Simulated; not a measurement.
# Bi4IrS7, a composed functional: a self-consistent calculation at fixed positions

Program: an electronic-structure code (development build), plane waves with its own PAW datasets. The cell is a known structure type with other elements put in, then strained and with its atoms displaced. It was generated, and needn't be a real material.

## Input

Lengths are in Å, energies in eV and positions fractional. Keys for the starting density, mixing and convergence are left out.

```yaml
crystal:
  lattice:
    - [-0.021942, 4.007066, -0.002357]
    - [6.536031, -2.039226, 0.00915]
    - [3.030357, -0.009862, -11.654128]
  atoms:
    - { symbol: Bi, position: [0.173366, 0.245381, 0.083218] }
    - { symbol: Bi, position: [0.889739, 0.763499, 0.920936] }
    - { symbol: Bi, position: [0.304335, 0.642973, 0.34159] }
    - { symbol: Bi, position: [0.701782, 0.35669, 0.657674] }
    - { symbol: Ir, position: [0.971973, 0.021126, 0.504114] }
    - { symbol: S, position: [0.97221, 0.937669, 0.298945] }
    - { symbol: S, position: [0.000465, 0.014895, 0.711646] }
    - { symbol: S, position: [0.248958, 0.511778, 0.862984] }
    - { symbol: S, position: [0.725559, 0.525018, 0.133125] }
    - { symbol: S, position: [0.356065, 0.695135, 0.57073] }
    - { symbol: S, position: [0.684378, 0.32846, 0.446169] }
    - { symbol: S, position: [0.492846, 0.980284, 0.005507] }
kpoints:
  mp_grid: { grid: [5, 3, 2], shift: [0.0, 0.0, 0.0] }
magnetization:
  spin_polarized: false
scf:
  occupations: { method: fermi_dirac, width: 0.0623 }
  lower_state_search: "off"
hamiltonian:
  pseudopotentials: { kind: paw }
  xc:
    exchange: { pbe: { weight: 1.0, kappa: 0.784, mu: 0.1322 } }
    correlation: pbe
basis:
  ecutwfc: 420
```

## Result

- Free energy: -66950.9071 eV per cell, -5579.2423 eV per atom (its zero depends on the PAW datasets)
- Energy extrapolated to zero smearing: -66950.8707 eV per cell
- Valence electrons: 119
- k-points at the start of the run: 16
- Spin: not polarised

Electrons near each atom are the smooth valence density's integral over a sphere (radii in Å: Bi 1.40, Ir 1.40, S 1.32). The spheres may overlap, only waves up to 11 Å⁻¹ are summed, and the values aren't ionic charges.

| Atom | Electrons |
|---|---|
| Bi 1 | 12.62 |
| Bi 2 | 12.71 |
| Bi 3 | 12.60 |
| Bi 4 | 12.58 |
| Ir 5 | 15.53 |
| S 6 | 5.20 |
| S 7 | 5.22 |
| S 8 | 5.18 |
| S 9 | 5.22 |
| S 10 | 5.08 |
| S 11 | 5.20 |
| S 12 | 5.20 |

Long-wave Fourier components of the smooth valence density, as its integral over the cell times exp(-iG·r), in electrons:

| h k l | d, Å | Re | Im |
|---|---|---|---|
| 0 0 1 | 11.658 | -7.39 | 0.64 |
| 0 1 0 | 6.317 | 1.22 | 1.51 |
| 0 1 1 | 6.248 | -2.05 | 3.91 |
| 0 0 2 | 5.829 | 19.7 | -1.67 |
| 0 1 -1 | 5.049 | -8.38 | 1.86 |
| 0 1 2 | 4.945 | -14.9 | -2.72 |
| 0 0 3 | 3.886 | 8.08 | 0.31 |
| 0 1 -2 | 3.832 | 40.3 | -1.75 |
| 1 -1 0 | 3.831 | 16.5 | 1.50 |
| 1 0 0 | 3.808 | 16.9 | 0.69 |
| 0 1 3 | 3.756 | -31.0 | 4.55 |
| 1 -1 -1 | 3.724 | -3.69 | -3.71 |
| 1 0 1 | 3.704 | -14.7 | -2.88 |
| 1 -1 1 | 3.562 | 16.1 | -7.30 |

This state isn't known to be the ground state.
